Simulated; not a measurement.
# Cr2N2, PBEsol: a self-consistent calculation at fixed positions

Program: an electronic-structure code (development build), plane waves with its own PAW datasets. The cell is a known structure type with other elements put in, at an estimated volume, with no exact symmetry. It was generated, and needn't be a real material.

## Input

Lengths are in Å, energies in eV and positions fractional. Keys for the starting density, mixing and convergence are left out.

```yaml
crystal:
  lattice:
    - [0.032757, 2.034035, 2.017846]
    - [2.043075, 0.006374, 2.04423]
    - [4.003316, 4.038002, 0.09558]
  atoms:
    - { symbol: Cr, position: [0.045248, 0.937678, 0.029064], spin: 1.85, spin_axis: [0.0, 0.0, 1.0] }
    - { symbol: "N", position: [0.518547, 0.516453, 0.218191] }
    - { symbol: Cr, position: [0.045248, 0.937678, 0.529064], spin: 1.85, spin_axis: [0.50852, 0.0, 0.86105] }
    - { symbol: "N", position: [0.518547, 0.516453, 0.718191] }
kpoints:
  mp_grid: { grid: [8, 8, 4], shift: [0.0, 0.0, 0.5] }
magnetization:
  noncollinear: true
  spin_orbit: false
scf:
  occupations: { method: fermi_dirac }
hamiltonian:
  pseudopotentials: { kind: paw }
  xc: pbesol
basis:
  ecutwfc: 420
```

## Result

The moments were held by a constraint that the input above leaves out: spin_locking {"lock_directions": true}.

- Free energy: -7456.6253 eV per cell, -1864.1563 eV per atom (its zero depends on the PAW datasets)
- Energy extrapolated to zero smearing: -7456.5660 eV per cell
- Valence electrons: 38
- k-points at the start of the run: 128
- Spin: spinor wavefunctions
- Total spin moment of the cell: about (0.6, 0.0, 2.1) μB

Electrons near each atom are the smooth valence density's integral over a sphere (radii in Å: Cr 1.40, N 1.02). The spheres may overlap, only waves up to 11 Å⁻¹ are summed, and the values aren't ionic charges. The spin moments are the program's own, under a smooth weight round each atom that overlaps its neighbours', so an atom can show some of a neighbour's spin and they needn't add up to the total.

| Atom | Electrons | Spin moment (x, y, z), μB |
|---|---|---|
| Cr 1 | 14.87 | 0.00, 0.00, 1.06 |
| N 2 | 5.21 | 0.03, 0.00, 0.26 |
| Cr 3 | 14.87 | 0.54, 0.00, 0.92 |
| N 4 | 5.21 | 0.11, 0.00, 0.24 |

Long-wave Fourier components of the smooth valence density, as its integral over the cell times exp(-iG·r), in electrons:

| h k l | d, Å | Re | Im |
|---|---|---|---|
| 1 1 2 | 2.357 | 9.84 | -5.02 |
| 0 1 0 | 2.347 | 9.09 | 6.58 |
| 1 0 0 | 2.306 | 9.53 | -3.72 |
| 0 0 2 | 2.283 | 9.45 | -7.53 |
| 1 0 2 | 2.023 | 14.7 | -6.89 |
| 1 1 0 | 2.006 | 17.2 | 0.50 |
| 0 1 2 | 2.005 | 17.2 | 1.57 |
| 1 2 2 | 1.445 | 10.2 | 1.26 |
| 2 1 2 | 1.432 | 8.82 | -4.05 |
| 1 -1 0 | 1.427 | 8.15 | -5.06 |
| 1 1 4 | 1.421 | 8.04 | -3.67 |
| 0 1 -2 | 1.417 | 7.39 | 4.60 |
| 1 0 -2 | 1.393 | 9.27 | -0.24 |
| 2 2 2 | 1.226 | 4.87 | -0.95 |
